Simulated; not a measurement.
# Ti2N2Cl2, a composed functional: a self-consistent calculation at fixed positions

Program: an electronic-structure code (development build), plane waves with its own PAW datasets. The cell is a known structure type with other elements put in, at an estimated volume. It was generated, and needn't be a real material.

## Input

Lengths are in Å, energies in eV and positions fractional. Keys for the starting density, mixing and convergence are left out.

```yaml
crystal:
  lattice:
    - [3.818981, 0.0, 0.0]
    - [0.0, 3.25688, 0.0]
    - [0.0, 0.0, 8.102813]
  atoms:
    - { symbol: Ti, position: [0.0, 0.5, 0.08] }
    - { symbol: Ti, position: [0.5, 0.0, 0.92] }
    - { symbol: "N", position: [0.0, 0.0, 0.95] }
    - { symbol: "N", position: [0.5, 0.5, 0.05] }
    - { symbol: Cl, position: [0.0, 0.0, 0.33] }
    - { symbol: Cl, position: [0.5, 0.5, 0.67] }
kpoints:
  mp_grid: { grid: [3, 3, 1], shift: [0, 0, 0] }
magnetization:
  spin_polarized: false
scf:
  occupations: { method: fermi_dirac }
hamiltonian:
  pseudopotentials: { kind: paw }
  xc:
    exchange: pbe
    correlation: pbe
    exx: { coeff: 0.312, omega: 0.3 }
total_charge: -1
basis:
  ecutwfc: 420
```

## Result

The hybrid ran on the mesh above. Its free energy and density were then corrected to a 5×6×3 mesh, by adding the change that a PBE run showed between the two meshes.

- Free energy: -7927.6700 eV per cell, -1321.2783 eV per atom (its zero depends on the PAW datasets)
- Valence electrons: 49
- k-points at the start of the run: 4
- Spin: not polarised

Electrons near each atom are the smooth valence density's integral over a sphere (radii in Å: Ti 1.40, N 1.02, Cl 1.28). The spheres may overlap, only waves up to 11 Å⁻¹ are summed, and the values aren't ionic charges.

| Atom | Electrons |
|---|---|
| Ti 1 | 12.07 |
| Ti 2 | 12.07 |
| N 3 | 5.26 |
| N 4 | 5.26 |
| Cl 5 | 6.32 |
| Cl 6 | 6.32 |

Long-wave Fourier components of the smooth valence density, as its integral over the cell times exp(-iG·r), in electrons:

| h k l | d, Å | Re | Im |
|---|---|---|---|
| 0 0 1 | 8.103 | 22.2 | 0.00 |
| 0 0 2 | 4.051 | 11.0 | 0.00 |
| 1 0 1 | 3.454 | 0.00 | -12.5 |
| 1 0 -1 | 3.454 | 0.00 | 12.5 |
| 0 1 1 | 3.022 | 0.00 | 2.81 |
| 0 1 -1 | 3.022 | 0.00 | -2.81 |
| 1 0 2 | 2.779 | 0.00 | -2.27 |
| 1 0 -2 | 2.779 | 0.00 | 2.27 |
| 0 0 3 | 2.701 | 10.9 | 0.00 |
| 0 1 2 | 2.538 | 0.00 | 18.6 |
| 0 1 -2 | 2.538 | 0.00 | -18.6 |
| 1 1 0 | 2.478 | -1.20 | 0.00 |
| 1 -1 0 | 2.478 | -1.20 | 0.00 |
| 1 1 1 | 2.370 | -7.07 | 0.00 |

This state isn't known to be the ground state.
